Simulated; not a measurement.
# IrCs2F6, PBE: a self-consistent calculation at fixed positions

Program: an electronic-structure code (development build), plane waves with its own PAW datasets. The cell is strained, with displaced atoms. It was generated, and needn't be a real material.

## Input

Lengths are in Å, energies in eV and positions fractional. Keys for the starting density, mixing and convergence are left out.

```yaml
crystal:
  lattice:
    - [6.336326, 0.002407, -0.041091]
    - [-3.166078, 5.522601, 0.034917]
    - [-0.03297, 0.013315, 5.037059]
  atoms:
    - { symbol: Ir, position: [0.995367, 0.991587, 0.499166] }
    - { symbol: Cs, position: [0.662569, 0.334995, 0.206674] }
    - { symbol: Cs, position: [0.344614, 0.667248, 0.807132] }
    - { symbol: F, position: [0.148695, 0.300492, 0.284915] }
    - { symbol: F, position: [0.702715, 0.84922, 0.295968] }
    - { symbol: F, position: [0.153679, 0.852129, 0.298547] }
    - { symbol: F, position: [0.298981, 0.143269, 0.709267] }
    - { symbol: F, position: [0.857527, 0.699949, 0.719052] }
    - { symbol: F, position: [0.857288, 0.150705, 0.718405] }
kpoints:
  mp_grid: { grid: [4, 3, 4], shift: [0.5, 0.5, 0.5] }
magnetization:
  spin_polarized: false
scf:
  occupations: { method: fermi_dirac }
  lower_state_search: "off"
hamiltonian:
  pseudopotentials: { kind: paw }
  xc: pbe
basis:
  ecutwfc: 420
```

## Result

- Free energy: -28130.2340 eV per cell, -3125.5816 eV per atom (its zero depends on the PAW datasets)
- Energy extrapolated to zero smearing: -28130.1027 eV per cell
- Valence electrons: 77
- k-points at the start of the run: 24
- Spin: not polarised

Electrons near each atom are the smooth valence density's integral over a sphere (radii in Å: Ir 1.40, Cs 1.40, F 0.96). The spheres may overlap, only waves up to 11 Å⁻¹ are summed, and the values aren't ionic charges.

| Atom | Electrons |
|---|---|
| Ir 1 | 16.44 |
| Cs 2 | 6.70 |
| Cs 3 | 6.70 |
| F 4 | 6.68 |
| F 5 | 6.73 |
| F 6 | 6.71 |
| F 7 | 6.70 |
| F 8 | 6.70 |
| F 9 | 6.69 |

Long-wave Fourier components of the smooth valence density, as its integral over the cell times exp(-iG·r), in electrons:

| h k l | d, Å | Re | Im |
|---|---|---|---|
| 0 1 0 | 5.524 | 19.3 | 0.86 |
| 1 0 0 | 5.498 | 19.2 | 0.12 |
| 1 -1 0 | 5.494 | 19.5 | -0.49 |
| 0 0 1 | 5.037 | -19.2 | 0.06 |
| 1 -1 -1 | 3.739 | -15.8 | 1.05 |
| 0 1 1 | 3.732 | -15.4 | -0.49 |
| 1 0 -1 | 3.730 | -14.4 | -0.46 |
| 0 1 -1 | 3.712 | -16.1 | -1.17 |
| 1 0 1 | 3.698 | -15.9 | 0.30 |
| 1 -1 1 | 3.687 | -14.1 | 0.91 |
| 1 1 0 | 3.185 | 6.90 | 0.18 |
| 1 -2 0 | 3.183 | 6.64 | -1.07 |
| 2 -1 0 | 3.168 | 6.75 | 0.38 |
| 0 2 0 | 2.762 | -7.97 | 0.93 |

This state isn't known to be the ground state.
